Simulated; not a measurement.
# Zn2Ge2Li2, r2SCAN: a self-consistent calculation at fixed positions

Program: an electronic-structure code (development build), plane waves with its own PAW datasets. The cell is a known structure type with other elements put in, at an estimated volume. It was generated, and needn't be a real material.

## Input

Lengths are in Å, energies in eV and positions fractional. Keys for the starting density, mixing and convergence are left out.

```yaml
crystal:
  lattice:
    - [4.047729, 0.0, 0.0]
    - [-2.023864, 3.50544, 0.0]
    - [0.0, 0.0, 6.576226]
  atoms:
    - { symbol: Zn, position: [0.3333, 0.6667, 0.059] }
    - { symbol: Zn, position: [0.6666, 0.3333, 0.559] }
    - { symbol: Ge, position: [0.3333, 0.6667, 0.444] }
    - { symbol: Ge, position: [0.6666, 0.3333, 0.944] }
    - { symbol: Li, position: [0.0, 0.0, 0.247] }
    - { symbol: Li, position: [0.0, 0.0, 0.747] }
kpoints:
  mp_grid: { grid: [5, 5, 3], shift: [0.0, 0.0, 0.5] }
magnetization:
  spin_polarized: false
scf:
  occupations: { method: fermi_dirac }
  lower_state_search: "off"
hamiltonian:
  pseudopotentials: { kind: paw }
  xc: r2scan
basis:
  ecutwfc: 500
```

## Result

- Free energy: -15668.5731 eV per cell, -2611.4289 eV per atom (its zero depends on the PAW datasets)
- Energy extrapolated to zero smearing: -15668.5442 eV per cell
- Valence electrons: 58
- k-points at the start of the run: 24
- Spin: not polarised

Electrons near each atom are the smooth valence density's integral over a sphere (radii in Å: Zn 1.40, Ge 1.40, Li 1.40). The spheres may overlap, only waves up to 11 Å⁻¹ are summed, and the values aren't ionic charges.

| Atom | Electrons |
|---|---|
| Zn 1 | 11.50 |
| Zn 2 | 11.50 |
| Ge 3 | 13.06 |
| Ge 4 | 13.06 |
| Li 5 | 2.87 |
| Li 6 | 2.87 |

Long-wave Fourier components of the smooth valence density, as the integral over the cell of the density times exp(-iG·r), in electrons:

| h k l | d, Å | Re | Im |
|---|---|---|---|
| 0 1 0 | 3.505 | -15.7 | 0.00 |
| 1 0 0 | 3.505 | -15.7 | -0.01 |
| 1 -1 0 | 3.505 | -15.7 | -0.01 |
| 0 0 2 | 3.288 | 24.7 | 1.08 |
| 0 1 1 | 3.093 | 11.3 | -2.18 |
| 0 1 -1 | 3.093 | -11.3 | -2.18 |
| 1 0 1 | 3.093 | -11.3 | 2.17 |
| 1 0 -1 | 3.093 | 11.3 | 2.18 |
| 1 -1 1 | 3.093 | 11.3 | -2.17 |
| 1 -1 -1 | 3.093 | -11.3 | -2.18 |
| 0 1 2 | 2.398 | -15.0 | -0.58 |
| 0 1 -2 | 2.398 | -15.0 | 0.58 |
| 1 0 2 | 2.398 | -15.0 | -0.59 |
| 1 0 -2 | 2.398 | -15.0 | 0.58 |

This state isn't known to be the ground state.
